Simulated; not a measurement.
# Se8CuFeI4, a composed functional: a self-consistent calculation at fixed positions

Program: an electronic-structure code (development build), plane waves with its own PAW datasets. The cell is a known structure type with other elements put in, at an estimated volume. It was generated, and needn't be a real material.

## Input

Lengths are in Å, energies in eV and positions fractional. Keys for the starting density, mixing and convergence are left out.

```yaml
crystal:
  lattice:
    - [0.0, 5.96455301, 5.96455301]
    - [5.96455301, 0.0, 5.96455301]
    - [5.96455301, 5.96455301, 0.0]
  atoms:
    - { symbol: Se, position: [0.6148, 0.6148, 0.6148] }
    - { symbol: Se, position: [0.1556, 0.6148, 0.6148] }
    - { symbol: Se, position: [0.6148, 0.6148, 0.1556] }
    - { symbol: Se, position: [0.6148, 0.1556, 0.6148] }
    - { symbol: Se, position: [0.1317, 0.1317, 0.1317] }
    - { symbol: Se, position: [0.6049, 0.1317, 0.1317] }
    - { symbol: Se, position: [0.1317, 0.1317, 0.6049] }
    - { symbol: Se, position: [0.1317, 0.6049, 0.1317] }
    - { symbol: Cu, position: [0.75, 0.75, 0.75] }
    - { symbol: Fe, position: [0.0, 0.0, 0.0] }
    - { symbol: I, position: [0.3749, 0.3749, 0.3749] }
    - { symbol: I, position: [0.8753, 0.3749, 0.3749] }
    - { symbol: I, position: [0.3749, 0.3749, 0.8753] }
    - { symbol: I, position: [0.3749, 0.8753, 0.3749] }
kpoints:
  mp_grid: { grid: [3, 3, 3], shift: [0.0, 0.0, 0.0] }
magnetization:
  spin_polarized: false
scf:
  occupations: { method: fermi_dirac }
  lower_state_search: "off"
hamiltonian:
  pseudopotentials: { kind: paw }
  xc:
    exchange: { pbe: { weight: 1.0, kappa: 0.59, mu: 0.1646 } }
    correlation: { pbe: { weight: 1.0, beta: 0.078 } }
basis:
  ecutwfc: 420
```

## Result

- Free energy: -84337.7002 eV per cell, -6024.1214 eV per atom (its zero depends on the PAW datasets)
- Energy extrapolated to zero smearing: -84337.4411 eV per cell
- Valence electrons: 231
- k-points at the start of the run: 4
- Spin: not polarised

Electrons near each atom are the smooth valence density's integral over a sphere (radii in Å: Se 1.40, Cu 1.40, Fe 1.40, I 1.40). The spheres may overlap, only waves up to 11 Å⁻¹ are summed, and the values aren't ionic charges.

| Atom | Electrons |
|---|---|
| Se 1 | 14.81 |
| Se 2 | 14.81 |
| Se 3 | 14.81 |
| Se 4 | 14.81 |
| Se 5 | 14.81 |
| Se 6 | 14.81 |
| Se 7 | 14.81 |
| Se 8 | 14.81 |
| Cu 9 | 17.98 |
| Fe 10 | 14.98 |
| I 11 | 14.87 |
| I 12 | 14.87 |
| I 13 | 14.87 |
| I 14 | 14.87 |

Long-wave Fourier components of the smooth valence density, as its integral over the cell times exp(-iG·r), in electrons:

| h k l | d, Å | Re | Im |
|---|---|---|---|
| 0 1 0 | 6.887 | -13.0 | -9.86 |
| 1 0 0 | 6.887 | -13.0 | -9.86 |
| 1 1 1 | 6.887 | -13.0 | 9.86 |
| 0 0 1 | 6.887 | -13.0 | -9.86 |
| 0 1 1 | 5.965 | -0.65 | 0.00 |
| 1 0 1 | 5.965 | -0.65 | 0.00 |
| 1 1 0 | 5.965 | -0.65 | 0.00 |
| 1 1 2 | 4.218 | 30.8 | 0.00 |
| 1 2 1 | 4.218 | 30.8 | 0.00 |
| 1 -1 0 | 4.218 | 30.8 | 0.00 |
| 2 1 1 | 4.218 | 30.8 | 0.00 |
| 0 1 -1 | 4.218 | 30.8 | 0.00 |
| 1 0 -1 | 4.218 | 30.8 | 0.00 |
| 0 2 1 | 3.597 | 26.3 | -30.3 |

This state isn't known to be the ground state.
